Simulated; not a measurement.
# Y3Si3Co3, a composed functional: a self-consistent calculation at fixed positions

Program: an electronic-structure code (development build), plane waves with its own PAW datasets. The cell is a known structure type with other elements put in, then strained and with its atoms displaced. It was generated, and needn't be a real material.

## Input

Lengths are in Å, energies in eV and positions fractional. Keys for the starting density, mixing and convergence are left out.

```yaml
crystal:
  lattice:
    - [3.4133, 6.068895, 0.016166]
    - [-3.480197, 6.107519, 0.061482]
    - [-0.027559, 0.027263, 4.147655]
  atoms:
    - { symbol: "Y", position: [0.574323, 0.396402, 0.556957] }
    - { symbol: "Y", position: [0.414372, 0.012681, 0.495164] }
    - { symbol: "Y", position: [0.008762, 0.532591, 0.491111] }
    - { symbol: Si, position: [0.352275, 0.294331, 0.07045] }
    - { symbol: Si, position: [0.634227, 0.654587, 0.01006] }
    - { symbol: Si, position: [0.943809, 0.047657, 0.472143] }
    - { symbol: Co, position: [0.232813, 0.757849, 0.04064] }
    - { symbol: Co, position: [0.766363, 0.025175, 0.00948] }
    - { symbol: Co, position: [0.935402, 0.267853, 0.993056] }
kpoints:
  mp_grid: { grid: [3, 3, 4], shift: [0.0, 0.0, 0.5] }
magnetization:
  spin_polarized: false
scf:
  occupations: { method: fermi_dirac }
  lower_state_search: "off"
hamiltonian:
  pseudopotentials: { kind: paw }
  xc: { exchange: { slater: 0.28, rpbe: 0.72 }, correlation: lyp }
basis:
  ecutwfc: 420
```

## Result

- Free energy: -28630.1167 eV per cell, -3181.1241 eV per atom (its zero depends on the PAW datasets)
- Energy extrapolated to zero smearing: -28629.9568 eV per cell
- Valence electrons: 96
- k-points at the start of the run: 18
- Spin: not polarised

Electrons near each atom are the smooth valence density's integral over a sphere (radii in Å: Y 1.40, Si 1.40, Co 1.39). The spheres may overlap, only waves up to 11 Å⁻¹ are summed, and the values aren't ionic charges.

| Atom | Electrons |
|---|---|
| Y 1 | 9.11 |
| Y 2 | 8.97 |
| Y 3 | 8.87 |
| Si 4 | 3.54 |
| Si 5 | 3.38 |
| Si 6 | 3.44 |
| Co 7 | 16.29 |
| Co 8 | 16.60 |
| Co 9 | 16.63 |

Long-wave Fourier components of the smooth valence density, as its integral over the cell times exp(-iG·r), in electrons:

| h k l | d, Å | Re | Im |
|---|---|---|---|
| 1 1 0 | 6.088 | 16.9 | 0.67 |
| 0 1 0 | 6.027 | 7.91 | -8.00 |
| 1 0 0 | 5.970 | 9.97 | 6.05 |
| 0 0 1 | 4.147 | 23.8 | -3.46 |
| 1 2 0 | 3.514 | -7.68 | 14.7 |
| 2 1 0 | 3.481 | -5.58 | -8.66 |
| 1 1 1 | 3.448 | 25.0 | -0.13 |
| 1 -1 0 | 3.446 | -24.8 | 13.7 |
| 0 1 1 | 3.445 | 18.7 | -1.98 |
| 1 0 -1 | 3.414 | 20.4 | 7.88 |
| 1 1 -1 | 3.407 | 21.6 | 1.13 |
| 1 0 1 | 3.398 | 11.8 | 4.32 |
| 0 1 -1 | 3.388 | 9.53 | 3.19 |
| 2 2 0 | 3.044 | 3.65 | 3.80 |

This state isn't known to be the ground state.
